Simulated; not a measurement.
# La4Br4, r2SCAN: a self-consistent calculation at fixed positions

Program: an electronic-structure code (development build), plane waves with its own PAW datasets. The cell is disordered. It was generated, and needn't be a real material.

## Input

Lengths are in Å, energies in eV and positions fractional. Keys for the starting density, mixing and convergence are left out.

```yaml
crystal:
  lattice:
    - [6.506411, -2.04653, -0.824506]
    - [0.466142, 5.507909, -1.611551]
    - [-0.058491, -0.067701, 8.034529]
  atoms:
    - { symbol: La, position: [0.885604, 0.944687, 0.195517] }
    - { symbol: La, position: [0.559045, 0.993861, 0.785547] }
    - { symbol: La, position: [0.814581, 0.467857, 0.585732] }
    - { symbol: La, position: [0.301532, 0.624836, 0.307207] }
    - { symbol: Br, position: [0.181774, 0.72749, 0.928755] }
    - { symbol: Br, position: [0.453673, 0.107915, 0.183411] }
    - { symbol: Br, position: [0.305963, 0.210701, 0.513491] }
    - { symbol: Br, position: [0.092714, 0.185755, 0.852677] }
kpoints:
  mp_grid: { grid: [3, 4, 3], shift: [0.0, 0.5, 0.5] }
magnetization:
  spin_polarized: false
scf:
  occupations: { method: methfessel_paxton, width: 0.0111 }
  lower_state_search: "off"
hamiltonian:
  pseudopotentials: { kind: paw }
  xc: r2scan
basis:
  ecutwfc: 500
```

## Result

- Free energy: -36235.9798 eV per cell, -4529.4975 eV per atom (its zero depends on the PAW datasets)
- Energy extrapolated to zero smearing: -36235.9798 eV per cell
- Valence electrons: 72
- k-points at the start of the run: 18
- Spin: not polarised

Electrons near each atom are the smooth valence density's integral over a sphere (radii in Å: La 1.40, Br 1.40). The spheres may overlap, only waves up to 11 Å⁻¹ are summed, and the values aren't ionic charges.

| Atom | Electrons |
|---|---|
| La 1 | 8.11 |
| La 2 | 8.11 |
| La 3 | 8.09 |
| La 4 | 8.11 |
| Br 5 | 6.21 |
| Br 6 | 6.19 |
| Br 7 | 6.13 |
| Br 8 | 6.10 |

Long-wave Fourier components of the smooth valence density, as its integral over the cell times exp(-iG·r), in electrons:

| h k l | d, Å | Re | Im |
|---|---|---|---|
| 0 0 1 | 7.560 | -0.39 | -0.99 |
| 1 0 0 | 6.647 | -1.10 | -7.14 |
| 1 0 -1 | 5.526 | 7.98 | -3.59 |
| 0 1 0 | 5.376 | 8.63 | -1.31 |
| 0 1 -1 | 5.236 | 6.18 | 6.18 |
| 1 -1 0 | 4.723 | -6.06 | 0.33 |
| 1 0 1 | 4.588 | -1.19 | -2.11 |
| 1 -1 1 | 4.300 | 1.08 | -1.20 |
| 1 1 -1 | 3.949 | -7.69 | 14.9 |
| 0 1 1 | 3.842 | 14.7 | 4.05 |
| 1 1 0 | 3.789 | -3.93 | 3.68 |
| 0 0 2 | 3.780 | -7.78 | 1.45 |
| 1 -1 -1 | 3.764 | -4.02 | 9.54 |
| 0 1 -2 | 3.693 | -5.47 | -3.21 |

This state isn't known to be the ground state.
